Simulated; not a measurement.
# Bi4Se4S4P, r2SCAN: a self-consistent calculation at fixed positions

Program: an electronic-structure code (development build), plane waves with its own PAW datasets. The cell is a crystal's, with a point defect. It was generated, and needn't be a real material.

## Input

Lengths are in Å, energies in eV and positions fractional. Keys for the starting density, mixing and convergence are left out.

```yaml
crystal:
  lattice:
    - [7.80685, 0.005074, -0.002848]
    - [0.006088, 9.361982, 0.004201]
    - [-0.001394, 0.001714, 3.818792]
  atoms:
    - { symbol: Bi, position: [0.13102, 0.1288, 0.231601] }
    - { symbol: Bi, position: [0.855509, 0.859183, 0.756891] }
    - { symbol: Bi, position: [0.621582, 0.366496, 0.234823] }
    - { symbol: Bi, position: [0.385943, 0.623848, 0.735595] }
    - { symbol: Se, position: [0.488325, 0.811231, 0.227918] }
    - { symbol: Se, position: [0.529289, 0.180608, 0.785698] }
    - { symbol: Se, position: [0.994639, 0.691819, 0.253118] }
    - { symbol: Se, position: [0.024841, 0.311499, 0.745867] }
    - { symbol: S, position: [0.823135, 0.042837, 0.282631] }
    - { symbol: S, position: [0.146047, 0.953074, 0.714615] }
    - { symbol: S, position: [0.313963, 0.477628, 0.271264] }
    - { symbol: S, position: [0.66649, 0.535345, 0.768832] }
    - { symbol: P, position: [0.571531, 0.870934, 0.726829] }
kpoints:
  mp_grid: { grid: [3, 2, 5], shift: [0.0, 0.0, 0.5] }
magnetization:
  spin_polarized: true
scf:
  occupations: { method: fermi_dirac, width: 0.0499 }
hamiltonian:
  pseudopotentials: { kind: paw }
  xc: r2scan
total_charge: 1
basis:
  ecutwfc: 500
```

## Result

- Free energy: -75941.5633 eV per cell, -5841.6587 eV per atom (its zero depends on the PAW datasets)
- Energy extrapolated to zero smearing: -75941.5322 eV per cell
- Valence electrons: 152
- k-points at the start of the run: 16
- Spin: collinear, with every site's spin moment under 0.01 μB

Electrons near each atom are the smooth valence density's integral over a sphere (radii in Å: Bi 1.40, Se 1.40, S 1.32, P 1.39). The spheres may overlap, only waves up to 11 Å⁻¹ are summed, and the values aren't ionic charges.

| Atom | Electrons |
|---|---|
| Bi 1 | 12.86 |
| Bi 2 | 13.16 |
| Bi 3 | 12.90 |
| Bi 4 | 13.18 |
| Se 5 | 15.65 |
| Se 6 | 14.98 |
| Se 7 | 14.91 |
| Se 8 | 14.93 |
| S 9 | 5.44 |
| S 10 | 5.50 |
| S 11 | 5.54 |
| S 12 | 5.61 |
| P 13 | 5.41 |

Long-wave Fourier components of the smooth valence density, as its integral over the cell times exp(-iG·r), in electrons:

| h k l | d, Å | Re | Im |
|---|---|---|---|
| 0 1 0 | 9.362 | 2.97 | 4.24 |
| 1 0 0 | 7.807 | -5.14 | 3.11 |
| 1 1 0 | 6.000 | 6.59 | 0.62 |
| 1 -1 0 | 5.992 | 9.86 | 6.02 |
| 0 2 0 | 4.681 | -26.6 | 1.81 |
| 1 2 0 | 4.017 | -21.7 | -2.62 |
| 1 -2 0 | 4.012 | 18.0 | -0.93 |
| 2 0 0 | 3.903 | 41.1 | -9.28 |
| 0 0 1 | 3.819 | 3.54 | 2.55 |
| 2 1 0 | 3.604 | -33.2 | -0.41 |
| 2 -1 0 | 3.601 | 32.4 | -4.54 |
| 0 1 1 | 3.537 | 13.8 | -1.60 |
| 0 1 -1 | 3.535 | -11.0 | -3.58 |
| 1 0 -1 | 3.431 | -0.66 | 4.09 |

This state isn't known to be the ground state.
